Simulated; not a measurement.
# Au2Br5Cs2, r2SCAN: a self-consistent calculation at fixed positions

Program: an electronic-structure code (development build), plane waves with its own PAW datasets. The cell is a crystal's, with a point defect. It was generated, and needn't be a real material.

## Input

Lengths are in Å, energies in eV and positions fractional. Keys for the starting density, mixing and convergence are left out.

```yaml
crystal:
  lattice:
    - [0.02935, 7.698351, -0.001092]
    - [7.662777, 0.02935, 0.007793]
    - [3.840385, 3.864646, -5.566926]
  atoms:
    - { symbol: Au, position: [0.993514, 0.997248, 0.004052] }
    - { symbol: Au, position: [0.502134, 0.502615, 0.997348] }
    - { symbol: Br, position: [0.224697, 0.222968, 0.989721] }
    - { symbol: Br, position: [0.213663, 0.784194, 0.000641] }
    - { symbol: Br, position: [0.775578, 0.770539, 0.019089] }
    - { symbol: Br, position: [0.713021, 0.708762, 0.57749] }
    - { symbol: Br, position: [0.283644, 0.273133, 0.430846] }
    - { symbol: Cs, position: [0.750399, 0.247349, 0.510971] }
    - { symbol: Cs, position: [0.257284, 0.738536, 0.502348] }
kpoints:
  mp_grid: { grid: [3, 3, 3], shift: [0.5, 0.0, 0.0] }
magnetization:
  spin_polarized: false
scf:
  occupations: { method: fermi_dirac }
  lower_state_search: "off"
hamiltonian:
  pseudopotentials: { kind: paw }
  xc: r2scan
basis:
  ecutwfc: 500
```

## Result

- Free energy: -51671.4546 eV per cell, -5741.2727 eV per atom (its zero depends on the PAW datasets)
- Energy extrapolated to zero smearing: -51671.3932 eV per cell
- Valence electrons: 91
- k-points at the start of the run: 14
- Spin: not polarised

Electrons near each atom are the smooth valence density's integral over a sphere (radii in Å: Au 1.40, Br 1.40, Cs 1.40). The spheres may overlap, only waves up to 11 Å⁻¹ are summed, and the values aren't ionic charges.

| Atom | Electrons |
|---|---|
| Au 1 | 18.04 |
| Au 2 | 17.91 |
| Br 3 | 6.17 |
| Br 4 | 6.21 |
| Br 5 | 6.22 |
| Br 6 | 6.22 |
| Br 7 | 6.16 |
| Cs 8 | 6.67 |
| Cs 9 | 6.67 |

Long-wave Fourier components of the smooth valence density, as its integral over the cell times exp(-iG·r), in electrons:

| h k l | d, Å | Re | Im |
|---|---|---|---|
| 1 0 1 | 6.334 | 1.30 | -5.54 |
| 1 0 0 | 6.332 | 0.23 | -4.83 |
| 0 1 0 | 6.319 | 0.20 | 6.15 |
| 0 1 1 | 6.307 | 1.73 | 5.44 |
| 0 0 1 | 5.570 | 26.6 | 0.31 |
| 1 1 1 | 5.452 | 26.3 | 1.15 |
| 1 -1 0 | 5.410 | 36.8 | -1.78 |
| 1 1 0 | 3.899 | 25.6 | -0.04 |
| 1 1 2 | 3.894 | 26.5 | -0.25 |
| 1 -1 1 | 3.884 | 33.9 | -2.34 |
| 1 -1 -1 | 3.878 | 34.0 | -1.32 |
| 2 0 1 | 3.849 | 33.6 | -1.83 |
| 0 2 1 | 3.831 | 33.4 | 2.69 |
| 1 0 2 | 3.345 | 7.65 | -4.01 |

This state isn't known to be the ground state.
